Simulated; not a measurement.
# TeCu2ZnO12, r2SCAN: a self-consistent calculation at fixed positions

Program: an electronic-structure code (development build), plane waves with its own PAW datasets. The cell is a slab in vacuum. It was generated, and needn't be a real material.

## Input

Lengths are in Å, energies in eV and positions fractional. Keys for the starting density, mixing and convergence are left out.

```yaml
crystal:
  lattice:
    - [5.264657, 0.0, 0.0]
    - [2.887367, -10.577594, 0.0]
    - [0.0, 0.0, 20.42787125]
  atoms:
    - { symbol: Te, position: [0.031384, 0.00996, 0.42347072] }
    - { symbol: Cu, position: [0.496698, 0.070587, 0.49234535] }
    - { symbol: Cu, position: [0.966328, 0.137929, 0.57103094] }
    - { symbol: Zn, position: [0.200267, 0.618692, 0.52614686] }
    - { symbol: O, position: [0.547933, 0.247839, 0.55054478] }
    - { symbol: O, position: [0.135562, 0.157814, 0.46298142] }
    - { symbol: O, position: [0.671586, 0.105371, 0.41609818] }
    - { symbol: O, position: [0.345701, 0.05945, 0.58390182] }
    - { symbol: O, position: [0.891902, 0.000805, 0.51442654] }
    - { symbol: O, position: [0.404858, 0.930998, 0.45218128] }
    - { symbol: O, position: [0.45845, 0.45085, 0.49526274] }
    - { symbol: O, position: [0.992474, 0.390314, 0.41637736] }
    - { symbol: O, position: [0.004466, 0.505578, 0.55236368] }
    - { symbol: O, position: [0.082818, 0.646317, 0.44434799] }
    - { symbol: O, position: [0.976942, 0.760298, 0.57240081] }
    - { symbol: O, position: [0.487523, 0.701461, 0.51126836] }
kpoints:
  mp_grid: { grid: [4, 2, 1], shift: [0.0, 0.0, 0.0] }
magnetization:
  spin_polarized: false
scf:
  occupations: { method: fermi_dirac }
  lower_state_search: "off"
hamiltonian:
  pseudopotentials: { kind: paw }
  xc: r2scan
efield:
  axis: 3
  dipole_correction: true
basis:
  ecutwfc: 500
```

## Result

- Free energy: -30355.4281 eV per cell, -1897.2143 eV per atom (its zero depends on the PAW datasets)
- Energy extrapolated to zero smearing: -30354.9090 eV per cell
- Valence electrons: 138
- k-points at the start of the run: 6
- Spin: not polarised

Electrons near each atom are the smooth valence density's integral over a sphere (radii in Å: Te 1.40, Cu 1.40, Zn 1.40, O 0.95). The spheres may overlap, only waves up to 11 Å⁻¹ are summed, and the values aren't ionic charges.

| Atom | Electrons |
|---|---|
| Te 1 | 14.46 |
| Cu 2 | 19.01 |
| Cu 3 | 18.20 |
| Zn 4 | 12.27 |
| O 5 | 5.20 |
| O 6 | 5.53 |
| O 7 | 5.64 |
| O 8 | 5.36 |
| O 9 | 5.59 |
| O 10 | 5.53 |
| O 11 | 5.13 |
| O 12 | 5.03 |
| O 13 | 5.23 |
| O 14 | 5.30 |
| O 15 | 5.23 |
| O 16 | 5.19 |

Long-wave Fourier components of the smooth valence density, as its integral over the cell times exp(-iG·r), in electrons:

| h k l | d, Å | Re | Im |
|---|---|---|---|
| 0 0 1 | 20.428 | -129 | 0.91 |
| 0 1 0 | 10.578 | 38.5 | -18.3 |
| 0 0 2 | 10.214 | 103 | -2.35 |
| 0 1 1 | 9.393 | -33.7 | 12.9 |
| 0 1 -1 | 9.393 | -36.1 | 19.4 |
| 0 1 2 | 7.348 | 23.0 | -4.18 |
| 0 1 -2 | 7.348 | 27.4 | -16.5 |
| 0 0 3 | 6.809 | -67.7 | 4.42 |
| 0 1 3 | 5.726 | -9.35 | -5.84 |
| 0 1 -3 | 5.726 | -15.2 | 11.1 |
| 0 2 0 | 5.289 | 27.6 | -51.2 |
| 1 1 0 | 5.136 | 8.16 | 9.04 |
| 0 2 1 | 5.120 | -18.2 | 39.4 |
| 0 2 -1 | 5.120 | -33.5 | 57.0 |

This state isn't known to be the ground state.
